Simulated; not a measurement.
# Au3Cu, PBE: a self-consistent calculation at fixed positions

Program: an electronic-structure code (development build), plane waves with its own PAW datasets. The cell matches entry 1510491 of the Crystallography Open Database, at 1.029 times its volume per atom.

## Input

Lengths are in Å, energies in eV and positions fractional. Keys for the starting density, mixing and convergence are left out.

```yaml
crystal:
  lattice:
    - [4.002571, 0.0, 0.0]
    - [0.0, 4.002571, 0.0]
    - [0.0, 0.0, 4.002571]
  atoms:
    - { symbol: Au, position: [0.0, 0.5, 0.5] }
    - { symbol: Au, position: [0.5, 0.0, 0.5] }
    - { symbol: Au, position: [0.5, 0.5, 0.0] }
    - { symbol: Cu, position: [0.0, 0.0, 0.0] }
kpoints:
  mp_grid: { grid: [5, 5, 5], shift: [0.5, 0.5, 0.5] }
magnetization:
  spin_polarized: false
scf:
  occupations: { method: fermi_dirac }
  lower_state_search: "off"
hamiltonian:
  pseudopotentials: { kind: paw }
  xc: pbe
basis:
  ecutwfc: 420
```

## Result

- Free energy: -46073.2168 eV per cell, -11518.3042 eV per atom (its zero depends on the PAW datasets)
- Energy extrapolated to zero smearing: -46073.1900 eV per cell
- Valence electrons: 76
- k-points at the start of the run: 10
- Spin: not polarised

Electrons near each atom are the smooth valence density's integral over a sphere (radii in Å: Au 1.40, Cu 1.40). The spheres may overlap, only waves up to 11 Å⁻¹ are summed, and the values aren't ionic charges.

| Atom | Electrons |
|---|---|
| Au 1 | 17.87 |
| Au 2 | 17.87 |
| Au 3 | 17.87 |
| Cu 4 | 18.39 |

Long-wave Fourier components of the smooth valence density, as its integral over the cell times exp(-iG·r), in electrons:

| h k l | d, Å | Re | Im |
|---|---|---|---|
| 0 0 1 | 4.003 | 1.90 | 0.00 |
| 0 1 0 | 4.003 | 1.90 | 0.00 |
| 1 0 0 | 4.003 | 1.90 | 0.00 |
| 0 1 1 | 2.830 | 3.08 | 0.00 |
| 0 1 -1 | 2.830 | 3.08 | 0.00 |
| 1 0 1 | 2.830 | 3.08 | 0.00 |
| 1 0 -1 | 2.830 | 3.08 | 0.00 |
| 1 1 0 | 2.830 | 3.08 | 0.00 |
| 1 -1 0 | 2.830 | 3.08 | 0.00 |
| 1 1 1 | 2.311 | 38.9 | 0.00 |
| 1 1 -1 | 2.311 | 38.9 | 0.00 |
| 1 -1 1 | 2.311 | 38.9 | 0.00 |
| 1 -1 -1 | 2.311 | 38.9 | 0.00 |
| 0 0 2 | 2.001 | 32.6 | 0.00 |

This state isn't known to be the ground state.
